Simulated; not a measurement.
# Ce2Pd2P2, PBE: a self-consistent calculation at fixed positions

Program: an electronic-structure code (development build), plane waves with its own PAW datasets. The cell is a known structure type with other elements put in, then strained and with its atoms displaced. It was generated, and needn't be a real material.

## Input

Lengths are in Å, energies in eV and positions fractional. Keys for the starting density, mixing and convergence are left out.

```yaml
crystal:
  lattice:
    - [2.135393, 3.759462, 0.081879]
    - [-2.013072, 3.68884, 0.024145]
    - [0.10505, 0.111379, 7.647274]
  atoms:
    - { symbol: Ce, position: [0.000217, 0.968393, 0.494633] }
    - { symbol: Ce, position: [0.966565, 0.982367, 0.990409] }
    - { symbol: Pd, position: [0.630361, 0.679669, 0.763581] }
    - { symbol: Pd, position: [0.304632, 0.406893, 0.275692] }
    - { symbol: P, position: [0.337078, 0.365767, 0.757786] }
    - { symbol: P, position: [0.689724, 0.62273, 0.222367] }
kpoints:
  mp_grid: { grid: [5, 5, 3], shift: [0.0, 0.5, 0.0] }
magnetization:
  spin_polarized: false
scf:
  occupations: { method: fermi_dirac }
  lower_state_search: "off"
hamiltonian:
  pseudopotentials: { kind: paw }
  xc: pbe
basis:
  ecutwfc: 420
```

## Result

- Free energy: -28614.6904 eV per cell, -4769.1151 eV per atom (its zero depends on the PAW datasets)
- Energy extrapolated to zero smearing: -28614.4621 eV per cell
- Valence electrons: 70
- k-points at the start of the run: 38
- Spin: not polarised

Electrons near each atom are the smooth valence density's integral over a sphere (radii in Å: Ce 1.40, Pd 1.40, P 1.39). The spheres may overlap, only waves up to 11 Å⁻¹ are summed, and the values aren't ionic charges.

| Atom | Electrons |
|---|---|
| Ce 1 | 9.40 |
| Ce 2 | 9.41 |
| Pd 3 | 17.59 |
| Pd 4 | 17.63 |
| P 5 | 4.87 |
| P 6 | 4.82 |

Long-wave Fourier components of the smooth valence density, as its integral over the cell times exp(-iG·r), in electrons:

| h k l | d, Å | Re | Im |
|---|---|---|---|
| 0 0 1 | 7.643 | -0.31 | 0.49 |
| 0 0 2 | 3.821 | -18.8 | 7.21 |
| 1 1 0 | 3.721 | 2.08 | 3.89 |
| 1 0 0 | 3.673 | -3.79 | -1.35 |
| 0 1 0 | 3.572 | -8.39 | 6.39 |
| 1 1 1 | 3.384 | 19.3 | -3.94 |
| 1 0 1 | 3.361 | -17.4 | -0.50 |
| 1 1 -1 | 3.309 | -19.7 | -1.26 |
| 1 0 -1 | 3.263 | 16.4 | 8.59 |
| 0 1 -1 | 3.248 | 15.7 | -3.34 |
| 0 1 1 | 3.224 | -13.8 | 6.88 |
| 1 1 2 | 2.704 | 11.9 | 1.14 |
| 1 0 2 | 2.700 | 21.4 | 1.01 |
| 1 1 -2 | 2.629 | 15.9 | 2.27 |

This state isn't known to be the ground state.
